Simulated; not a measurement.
# NEr3S, r2SCAN: a self-consistent calculation at fixed positions

Program: an electronic-structure code (development build), plane waves with its own PAW datasets. The cell is a known structure type with other elements put in, at an estimated volume. It was generated, and needn't be a real material.

## Input

Lengths are in Å, energies in eV and positions fractional. Keys for the starting density, mixing and convergence are left out.

```yaml
crystal:
  lattice:
    - [4.655133, 0.0, 0.0]
    - [0.0, 4.655133, 0.0]
    - [0.0, 0.0, 4.655133]
  atoms:
    - { symbol: "N", position: [0.5, 0.5, 0.5] }
    - { symbol: Er, position: [0.5, 0.5, 0.0] }
    - { symbol: Er, position: [0.0, 0.5, 0.5] }
    - { symbol: Er, position: [0.5, 0.0, 0.5] }
    - { symbol: S, position: [0.0, 0.0, 0.0] }
kpoints:
  mp_grid: { grid: [4, 4, 4], shift: [0.0, 0.0, 0.0] }
magnetization:
  spin_polarized: false
scf:
  occupations: { method: fermi_dirac }
  lower_state_search: "off"
hamiltonian:
  pseudopotentials: { kind: paw }
  xc: r2scan
basis:
  ecutwfc: 500
```

## Result

- Free energy: -37586.4344 eV per cell, -7517.2869 eV per atom (its zero depends on the PAW datasets)
- Energy extrapolated to zero smearing: -37585.9464 eV per cell
- Valence electrons: 77
- k-points at the start of the run: 10
- Spin: not polarised

Electrons near each atom are the smooth valence density's integral over a sphere (radii in Å: N 1.02, Er 1.40, S 1.32). The spheres may overlap, only waves up to 11 Å⁻¹ are summed, and the values aren't ionic charges.

| Atom | Electrons |
|---|---|
| N 1 | 4.98 |
| Er 2 | 20.20 |
| Er 3 | 20.20 |
| Er 4 | 20.20 |
| S 5 | 5.18 |

Long-wave Fourier components of the smooth valence density, as its integral over the cell times exp(-iG·r), in electrons:

| h k l | d, Å | Re | Im |
|---|---|---|---|
| 0 0 1 | 4.655 | -18.2 | 0.00 |
| 0 1 0 | 4.655 | -18.2 | 0.00 |
| 1 0 0 | 4.655 | -18.2 | 0.00 |
| 0 1 1 | 3.292 | -8.52 | 0.00 |
| 0 1 -1 | 3.292 | -8.52 | 0.00 |
| 1 0 1 | 3.292 | -8.52 | 0.00 |
| 1 0 -1 | 3.292 | -8.52 | 0.00 |
| 1 1 0 | 3.292 | -8.52 | 0.00 |
| 1 -1 0 | 3.292 | -8.52 | 0.00 |
| 1 1 1 | 2.688 | 39.5 | 0.00 |
| 1 1 -1 | 2.688 | 39.5 | 0.00 |
| 1 -1 1 | 2.688 | 39.5 | 0.00 |
| 1 -1 -1 | 2.688 | 39.5 | 0.00 |
| 0 0 2 | 2.328 | 40.2 | 0.00 |

A later search on this cell and these settings reached a state 18 meV per atom lower, so the state above isn't the ground state.
